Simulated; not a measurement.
# KCd, r2SCAN: a self-consistent calculation at fixed positions

Program: an electronic-structure code (development build), plane waves with its own PAW datasets. The cell is a known structure type with other elements put in, then strained and with its atoms displaced. It was generated, and needn't be a real material.

## Input

Lengths are in Å, energies in eV and positions fractional. Keys for the starting density, mixing and convergence are left out.

```yaml
crystal:
  lattice:
    - [3.831613, -0.046777, 0.079759]
    - [-0.046777, 3.713861, -0.059109]
    - [0.079759, -0.059109, 3.850901]
  atoms:
    - { symbol: K, position: [0.013471, 0.090151, 0.991092] }
    - { symbol: Cd, position: [0.501242, 0.56445, 0.548117] }
kpoints:
  mp_grid: { grid: [5, 5, 5], shift: [0.5, 0.0, 0.5] }
magnetization:
  spin_polarized: false
scf:
  occupations: { method: gaussian, width: 0.1556 }
  lower_state_search: "off"
hamiltonian:
  pseudopotentials: { kind: paw }
  xc: r2scan
basis:
  ecutwfc: 500
```

## Result

- Free energy: -9810.0513 eV per cell, -4905.0256 eV per atom (its zero depends on the PAW datasets)
- Energy extrapolated to zero smearing: -9810.0386 eV per cell
- Valence electrons: 29
- k-points at the start of the run: 63
- Spin: not polarised

Electrons near each atom are the smooth valence density's integral over a sphere (radii in Å: K 1.40, Cd 1.40). The spheres may overlap, only waves up to 11 Å⁻¹ are summed, and the values aren't ionic charges.

| Atom | Electrons |
|---|---|
| K 1 | 7.94 |
| Cd 2 | 18.75 |

Long-wave Fourier components of the smooth valence density, as its integral over the cell times exp(-iG·r), in electrons:

| h k l | d, Å | Re | Im |
|---|---|---|---|
| 0 0 1 | 3.847 | -8.76 | 4.96 |
| 1 0 0 | 3.828 | -9.47 | -0.39 |
| 0 1 0 | 3.712 | -9.01 | 2.83 |
| 1 0 1 | 2.771 | 16.7 | -4.01 |
| 0 1 -1 | 2.713 | 16.1 | -3.92 |
| 1 -1 0 | 2.697 | 15.5 | 6.91 |
| 1 0 -1 | 2.660 | 16.2 | 2.96 |
| 1 1 0 | 2.634 | 14.7 | -7.57 |
| 0 1 1 | 2.631 | 13.1 | -10.1 |
| 1 -1 1 | 2.263 | -7.37 | 0.89 |
| 1 1 1 | 2.180 | -4.82 | 4.74 |
| 1 1 -1 | 2.167 | -7.45 | -1.12 |
| 1 -1 -1 | 2.157 | -4.60 | -5.08 |
| 0 0 2 | 1.923 | 9.96 | -4.71 |

This state isn't known to be the ground state.
